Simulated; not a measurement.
# Ti4P4, r2SCAN0: a self-consistent calculation at fixed positions

Program: an electronic-structure code (development build), plane waves with its own PAW datasets. The cell is strained, with displaced atoms. It was generated, and needn't be a real material.

## Input

Lengths are in Å, energies in eV and positions fractional. Keys for the starting density, mixing and convergence are left out.

```yaml
crystal:
  lattice:
    - [3.539843, -0.045172, -0.059647]
    - [-1.809042, 3.032377, -0.02552]
    - [-0.199501, -0.213743, 11.58775]
  atoms:
    - { symbol: Ti, position: [0.348848, 0.67732, 0.117185] }
    - { symbol: Ti, position: [0.660338, 0.271298, 0.62384] }
    - { symbol: Ti, position: [0.321443, 0.684869, 0.372592] }
    - { symbol: Ti, position: [0.721869, 0.345557, 0.868377] }
    - { symbol: P, position: [0.966016, 0.949981, 0.000775] }
    - { symbol: P, position: [0.028685, 0.062821, 0.492483] }
    - { symbol: P, position: [0.648732, 0.325578, 0.264899] }
    - { symbol: P, position: [0.323327, 0.657066, 0.759057] }
kpoints:
  mp_grid: { grid: [4, 4, 1], shift: [0, 0, 0] }
magnetization:
  spin_polarized: false
scf:
  occupations: { method: methfessel_paxton, width: 0.1705 }
hamiltonian:
  pseudopotentials: { kind: paw }
  xc: r2scan0
basis:
  ecutwfc: 500
```

## Result

The hybrid ran on the mesh above. Its free energy and density were then corrected to a 6×6×2 mesh, by adding the change that an r2SCAN run showed between the two meshes.

- Free energy: -13055.9759 eV per cell, -1631.9970 eV per atom (its zero depends on the PAW datasets)
- Valence electrons: 68
- k-points at the start of the run: 10
- Spin: not polarised

Electrons near each atom are the smooth valence density's integral over a sphere (radii in Å: Ti 1.40, P 1.39). The spheres may overlap, only waves up to 11 Å⁻¹ are summed, and the values aren't ionic charges.

| Atom | Electrons |
|---|---|
| Ti 1 | 10.98 |
| Ti 2 | 11.00 |
| Ti 3 | 11.31 |
| Ti 4 | 11.25 |
| P 5 | 5.00 |
| P 6 | 4.97 |
| P 7 | 4.94 |
| P 8 | 5.04 |

Long-wave Fourier components of the smooth valence density, as its integral over the cell times exp(-iG·r), in electrons:

| h k l | d, Å | Re | Im |
|---|---|---|---|
| 0 0 1 | 11.577 | -0.06 | 0.33 |
| 0 0 2 | 5.788 | 0.01 | 1.53 |
| 0 0 3 | 3.859 | 0.72 | -1.76 |
| 1 -1 0 | 3.085 | -17.4 | 2.36 |
| 1 0 0 | 3.014 | -10.8 | 0.71 |
| 0 1 0 | 3.007 | -9.52 | -0.24 |
| 1 -1 -1 | 2.990 | -10.7 | 2.64 |
| 1 -1 1 | 2.973 | 13.3 | -1.82 |
| 1 0 -1 | 2.952 | 16.0 | -0.45 |
| 0 1 -1 | 2.938 | -17.6 | 2.46 |
| 0 0 4 | 2.894 | -21.0 | -4.00 |
| 0 1 1 | 2.885 | 12.8 | 2.88 |
| 1 0 1 | 2.883 | -13.8 | 2.72 |
| 1 -1 -2 | 2.735 | 3.14 | 1.98 |

This state isn't known to be the ground state.
